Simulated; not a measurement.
# Ir2O4, PBE0: a self-consistent calculation at fixed positions

Program: an electronic-structure code (development build), plane waves with its own PAW datasets. The cell is a known structure type with other elements put in, at an estimated volume. It was generated, and needn't be a real material.

## Input

Lengths are in Å, energies in eV and positions fractional. Keys for the starting density, mixing and convergence are left out.

```yaml
crystal:
  lattice:
    - [4.491271, 0.0, 0.0]
    - [0.0, 4.491271, 0.0]
    - [0.0, 0.0, 3.041564]
  atoms:
    - { symbol: Ir, position: [0.0, 0.0, 0.0] }
    - { symbol: Ir, position: [0.5, 0.5, 0.5] }
    - { symbol: O, position: [0.306, 0.306, 0.0] }
    - { symbol: O, position: [0.194, 0.806, 0.5] }
    - { symbol: O, position: [0.694, 0.694, 0.0] }
    - { symbol: O, position: [0.806, 0.194, 0.5] }
kpoints:
  mp_grid: { grid: [3, 3, 4], shift: [0, 0, 0] }
magnetization:
  spin_polarized: false
scf:
  occupations: { method: fermi_dirac, width: 0.0287 }
hamiltonian:
  pseudopotentials: { kind: paw }
  xc: pbe0
basis:
  ecutwfc: 420
```

## Result

The hybrid ran on the mesh above. Its free energy and density were then corrected to a 4×4×6 mesh, by adding the change that a PBE run showed between the two meshes.

- Free energy: -26131.8325 eV per cell, -4355.3054 eV per atom (its zero depends on the PAW datasets)
- Valence electrons: 58
- k-points at the start of the run: 9
- Spin: not polarised

Electrons near each atom are the smooth valence density's integral over a sphere (radii in Å: Ir 1.40, O 0.95). The spheres may overlap, only waves up to 11 Å⁻¹ are summed, and the values aren't ionic charges.

| Atom | Electrons |
|---|---|
| Ir 1 | 16.83 |
| Ir 2 | 16.83 |
| O 3 | 5.86 |
| O 4 | 5.86 |
| O 5 | 5.86 |
| O 6 | 5.86 |

Long-wave Fourier components of the smooth valence density, as its integral over the cell times exp(-iG·r), in electrons:

| h k l | d, Å | Re | Im |
|---|---|---|---|
| 1 1 0 | 3.176 | 22.6 | 0.00 |
| 1 -1 0 | 3.176 | 22.6 | 0.00 |
| 0 1 1 | 2.518 | 10.8 | 0.00 |
| 0 1 -1 | 2.518 | 10.8 | 0.00 |
| 1 0 1 | 2.518 | 10.8 | 0.00 |
| 1 0 -1 | 2.518 | 10.8 | 0.00 |
| 0 2 0 | 2.246 | 3.34 | 0.00 |
| 2 0 0 | 2.246 | 3.34 | 0.00 |
| 1 1 1 | 2.197 | -11.9 | 0.00 |
| 1 1 -1 | 2.197 | -11.9 | 0.00 |
| 1 -1 1 | 2.197 | 11.9 | 0.00 |
| 1 -1 -1 | 2.197 | 11.9 | 0.00 |
| 1 2 0 | 2.009 | 7.42 | 0.00 |
| 1 -2 0 | 2.009 | -7.42 | 0.00 |

This state isn't known to be the ground state.
